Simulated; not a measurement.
# Cl8B8, r2SCAN: a self-consistent calculation at fixed positions

Program: an electronic-structure code (development build), plane waves with its own PAW datasets. The cell is strained, with displaced atoms. It was generated, and needn't be a real material.

## Input

Lengths are in Å, energies in eV and positions fractional. Keys for the starting density, mixing and convergence are left out.

```yaml
crystal:
  lattice:
    - [8.065206, 0.00021, 0.00123]
    - [0.00021, 8.054324, -0.000152]
    - [0.000829, -0.000103, 5.435927]
  atoms:
    - { symbol: Cl, position: [0.998725, 0.27631, 0.205087] }
    - { symbol: Cl, position: [0.222997, 0.496942, 0.703912] }
    - { symbol: Cl, position: [0.002174, 0.720599, 0.199261] }
    - { symbol: Cl, position: [0.772291, 0.499966, 0.702754] }
    - { symbol: Cl, position: [0.499601, 0.223514, 0.294382] }
    - { symbol: Cl, position: [0.724519, 0.998418, 0.790822] }
    - { symbol: Cl, position: [0.502562, 0.777022, 0.295735] }
    - { symbol: Cl, position: [0.275694, 0.999055, 0.796775] }
    - { symbol: B, position: [0.999292, 0.102098, 0.391654] }
    - { symbol: B, position: [0.39726, 0.502829, 0.887311] }
    - { symbol: B, position: [0.001116, 0.900968, 0.387965] }
    - { symbol: B, position: [0.604476, 0.501838, 0.882294] }
    - { symbol: B, position: [0.498882, 0.395895, 0.110195] }
    - { symbol: B, position: [0.895423, 0.997603, 0.611042] }
    - { symbol: B, position: [0.500272, 0.602155, 0.116006] }
    - { symbol: B, position: [0.103604, 0.99635, 0.604771] }
kpoints:
  mp_grid: { grid: [3, 3, 4], shift: [0.5, 0.0, 0.5] }
magnetization:
  spin_polarized: false
scf:
  occupations: { method: fermi_dirac }
  lower_state_search: "off"
hamiltonian:
  pseudopotentials: { kind: paw }
  xc: r2scan
basis:
  ecutwfc: 500
```

## Result

- Free energy: -9927.6235 eV per cell, -620.4765 eV per atom (its zero depends on the PAW datasets)
- Energy extrapolated to zero smearing: -9927.6235 eV per cell
- Valence electrons: 80
- k-points at the start of the run: 18
- Spin: not polarised

Electrons near each atom are the smooth valence density's integral over a sphere (radii in Å: Cl 1.28, B 1.15). The spheres may overlap, only waves up to 11 Å⁻¹ are summed, and the values aren't ionic charges.

| Atom | Electrons |
|---|---|
| Cl 1 | 6.34 |
| Cl 2 | 6.35 |
| Cl 3 | 6.31 |
| Cl 4 | 6.40 |
| Cl 5 | 6.36 |
| Cl 6 | 6.38 |
| Cl 7 | 6.36 |
| Cl 8 | 6.34 |
| B 9 | 3.59 |
| B 10 | 3.52 |
| B 11 | 3.56 |
| B 12 | 3.57 |
| B 13 | 3.52 |
| B 14 | 3.60 |
| B 15 | 3.52 |
| B 16 | 3.57 |

Long-wave Fourier components of the smooth valence density, as the integral over the cell of the density times exp(-iG·r), in electrons:

| h k l | d, Å | Re | Im |
|---|---|---|---|
| 1 0 0 | 8.065 | -0.08 | 0.05 |
| 0 1 0 | 8.054 | -0.06 | 0.08 |
| 1 1 0 | 5.699 | 7.52 | -0.04 |
| 1 -1 0 | 5.699 | 7.71 | 0.02 |
| 0 0 1 | 5.436 | -0.18 | 0.00 |
| 1 0 1 | 4.508 | -6.45 | -0.34 |
| 1 0 -1 | 4.507 | -6.29 | -0.15 |
| 0 1 -1 | 4.506 | -6.56 | 0.18 |
| 0 1 1 | 4.506 | -6.79 | 0.15 |
| 2 0 0 | 4.033 | 10.4 | -0.44 |
| 0 2 0 | 4.027 | 10.6 | 0.20 |
| 1 -1 1 | 3.934 | -0.20 | 0.02 |
| 1 1 1 | 3.934 | -0.18 | 0.18 |
| 1 1 -1 | 3.933 | -0.05 | 0.00 |

This state isn't known to be the ground state.
